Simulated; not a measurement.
# Cu2Si2Sb2, PBE: a self-consistent calculation at fixed positions

Program: an electronic-structure code (development build), plane waves with its own PAW datasets. The cell is a known structure type with other elements put in, then strained and with its atoms displaced. It was generated, and needn't be a real material.

## Input

Lengths are in Å, energies in eV and positions fractional. Keys for the starting density, mixing and convergence are left out.

```yaml
crystal:
  lattice:
    - [2.167314, 3.605776, -0.034606]
    - [-2.12257, 3.579943, -0.019645]
    - [-0.02676, -0.056026, 7.405697]
  atoms:
    - { symbol: Cu, position: [0.335941, 0.345014, 0.276461] }
    - { symbol: Cu, position: [0.646687, 0.670448, 0.770088] }
    - { symbol: Si, position: [0.367469, 0.324448, 0.736955] }
    - { symbol: Si, position: [0.660001, 0.657667, 0.252945] }
    - { symbol: Sb, position: [0.997388, 0.96682, 0.008134] }
    - { symbol: Sb, position: [0.005163, 0.98186, 0.496684] }
kpoints:
  mp_grid: { grid: [5, 5, 3], shift: [0.0, 0.5, 0.5] }
magnetization:
  spin_polarized: false
scf:
  occupations: { method: fermi_dirac }
  lower_state_search: "off"
hamiltonian:
  pseudopotentials: { kind: paw }
  xc: pbe
basis:
  ecutwfc: 420
```

## Result

- Free energy: -27488.8934 eV per cell, -4581.4822 eV per atom (its zero depends on the PAW datasets)
- Energy extrapolated to zero smearing: -27488.8507 eV per cell
- Valence electrons: 76
- k-points at the start of the run: 38
- Spin: not polarised

Electrons near each atom are the smooth valence density's integral over a sphere (radii in Å: Cu 1.40, Si 1.40, Sb 1.40). The spheres may overlap, only waves up to 11 Å⁻¹ are summed, and the values aren't ionic charges.

| Atom | Electrons |
|---|---|
| Cu 1 | 18.63 |
| Cu 2 | 18.61 |
| Si 3 | 3.23 |
| Si 4 | 3.27 |
| Sb 5 | 12.95 |
| Sb 6 | 12.98 |

Long-wave Fourier components of the smooth valence density, as its integral over the cell times exp(-iG·r), in electrons:

| h k l | d, Å | Re | Im |
|---|---|---|---|
| 0 0 1 | 7.405 | -1.05 | -0.87 |
| 1 0 0 | 3.703 | 0.81 | -0.95 |
| 0 0 2 | 3.703 | -13.1 | 8.26 |
| 0 1 0 | 3.663 | 2.06 | 3.98 |
| 1 1 0 | 3.592 | 5.71 | 3.02 |
| 1 0 -1 | 3.330 | 22.9 | 6.51 |
| 1 0 1 | 3.294 | -22.4 | 1.91 |
| 0 1 -1 | 3.286 | 23.5 | 4.03 |
| 0 1 1 | 3.281 | -22.7 | 5.36 |
| 1 1 -1 | 3.251 | -24.8 | -2.29 |
| 1 1 1 | 3.213 | 24.9 | -3.19 |
| 1 0 -2 | 2.636 | 30.1 | 5.11 |
| 0 1 -2 | 2.606 | 28.7 | 6.11 |
| 0 1 2 | 2.602 | 30.1 | -2.96 |

This state isn't known to be the ground state.
